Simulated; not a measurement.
# NaNbO3, PBE: a self-consistent calculation at fixed positions

Program: an electronic-structure code (development build), plane waves with its own PAW datasets. The cell is strained, with displaced atoms. It was generated, and needn't be a real material.

## Input

Lengths are in Å, energies in eV and positions fractional. Keys for the starting density, mixing and convergence are left out.

```yaml
crystal:
  lattice:
    - [3.913014, -0.065194, 0.038535]
    - [-0.065194, 4.004468, -0.074989]
    - [0.038535, -0.074989, 3.825174]
  atoms:
    - { symbol: Na, position: [0.01241, 0.023862, 0.996723] }
    - { symbol: Nb, position: [0.497653, 0.495314, 0.49585] }
    - { symbol: O, position: [0.510768, 0.499171, 0.987515] }
    - { symbol: O, position: [0.974446, 0.498846, 0.479458] }
    - { symbol: O, position: [0.485316, 0.995341, 0.502079] }
kpoints:
  mp_grid: { grid: [5, 5, 5], shift: [0.0, 0.5, 0.5] }
magnetization:
  spin_polarized: false
scf:
  occupations: { method: fermi_dirac, width: 0.0108 }
  lower_state_search: "off"
hamiltonian:
  pseudopotentials: { kind: paw }
  xc: pbe
basis:
  ecutwfc: 420
```

## Result

- Free energy: -7745.7095 eV per cell, -1549.1419 eV per atom (its zero depends on the PAW datasets)
- Energy extrapolated to zero smearing: -7745.7095 eV per cell
- Valence electrons: 40
- k-points at the start of the run: 63
- Spin: not polarised

Electrons near each atom are the smooth valence density's integral over a sphere (radii in Å: Na 1.40, Nb 1.40, O 0.95). The spheres may overlap, only waves up to 11 Å⁻¹ are summed, and the values aren't ionic charges.

| Atom | Electrons |
|---|---|
| Na 1 | 8.24 |
| Nb 2 | 12.34 |
| O 3 | 5.84 |
| O 4 | 5.81 |
| O 5 | 5.75 |

Long-wave Fourier components of the smooth valence density, as the integral over the cell of the density times exp(-iG·r), in electrons:

| h k l | d, Å | Re | Im |
|---|---|---|---|
| 0 1 0 | 4.001 | -6.41 | -1.27 |
| 1 0 0 | 3.911 | -6.28 | 0.02 |
| 0 0 1 | 3.823 | -6.06 | -0.25 |
| 1 -1 0 | 2.843 | 8.38 | -0.91 |
| 0 1 -1 | 2.817 | 8.17 | -1.47 |
| 1 0 1 | 2.760 | 8.30 | -1.09 |
| 1 1 0 | 2.752 | 8.07 | -2.71 |
| 0 1 1 | 2.713 | 7.96 | -0.35 |
| 1 0 -1 | 2.708 | 8.02 | 0.22 |
| 1 -1 1 | 2.327 | 11.9 | 1.74 |
| 1 1 -1 | 2.247 | 11.5 | -1.38 |
| 1 -1 -1 | 2.238 | 11.7 | 0.32 |
| 1 1 1 | 2.220 | 11.4 | -0.02 |
| 0 2 0 | 2.000 | 18.0 | -1.09 |

This state isn't known to be the ground state.
